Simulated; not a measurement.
# Si2DyIr2, r2SCAN: a self-consistent calculation at fixed positions

Program: an electronic-structure code (development build), plane waves with its own PAW datasets. The cell matches entry 1541047 of the Crystallography Open Database, at 1.025 times its volume per atom.

## Input

Lengths are in Å, energies in eV and positions fractional. Keys for the starting density, mixing and convergence are left out.

```yaml
crystal:
  lattice:
    - [-2.03921933, 2.03921933, 4.99444892]
    - [2.03921933, -2.03921933, 4.99444892]
    - [2.03921933, 2.03921933, -4.99444892]
  atoms:
    - { symbol: Si, position: [0.375, 0.375, 0.0] }
    - { symbol: Si, position: [0.625, 0.625, 0.0] }
    - { symbol: Dy, position: [0.0, 0.0, 0.0] }
    - { symbol: Ir, position: [0.75, 0.25, 0.5] }
    - { symbol: Ir, position: [0.25, 0.75, 0.5] }
kpoints:
  mp_grid: { grid: [5, 5, 6], shift: [0.5, 0.5, 0.0] }
magnetization:
  spin_polarized: true
scf:
  occupations: { method: methfessel_paxton, width: 0.0471 }
hamiltonian:
  pseudopotentials: { kind: paw }
  xc: r2scan
basis:
  ecutwfc: 500
```

## Result

- Free energy: -35799.5723 eV per cell, -7159.9145 eV per atom (its zero depends on the PAW datasets)
- Energy extrapolated to zero smearing: -35799.5720 eV per cell
- Valence electrons: 62
- k-points at the start of the run: 48
- Spin: collinear
- Total spin moment of the cell: about 4.7 μB

Electrons near each atom are the smooth valence density's integral over a sphere (radii in Å: Si 1.40, Dy 1.40, Ir 1.40). The spheres may overlap, only waves up to 11 Å⁻¹ are summed, and the values aren't ionic charges. The spin moments are the program's own, from other spheres that don't overlap.

| Atom | Electrons | Spin moment, μB |
|---|---|---|
| Si 1 | 4.06 | -0.01 |
| Si 2 | 4.06 | -0.01 |
| Dy 3 | 17.77 | 4.74 |
| Ir 4 | 16.33 | -0.01 |
| Ir 5 | 16.33 | -0.01 |

Long-wave Fourier components of the smooth valence density, as its integral over the cell times exp(-iG·r), in electrons:

| h k l | d, Å | Re | Im |
|---|---|---|---|
| 1 1 -1 | 4.994 | -11.4 | 0.00 |
| 0 1 0 | 3.776 | 12.0 | 0.00 |
| 0 1 -1 | 3.776 | 12.0 | 0.00 |
| 1 0 0 | 3.776 | 12.0 | 0.00 |
| 1 0 -1 | 3.776 | 12.0 | 0.00 |
| 0 0 1 | 2.884 | -5.15 | 0.00 |
| 1 -1 0 | 2.884 | -5.14 | 0.00 |
| 1 2 -2 | 2.579 | 12.0 | 0.00 |
| 1 2 -1 | 2.579 | 12.0 | 0.00 |
| 2 1 -2 | 2.579 | 12.0 | 0.00 |
| 2 1 -1 | 2.579 | 12.0 | 0.00 |
| 0 2 -1 | 2.497 | 26.9 | 0.00 |
| 1 1 0 | 2.497 | 26.9 | 0.00 |
| 1 1 -2 | 2.497 | 26.9 | 0.00 |

This state isn't known to be the ground state. An open f shell has many self-consistent states, and a run often ends in a higher one.
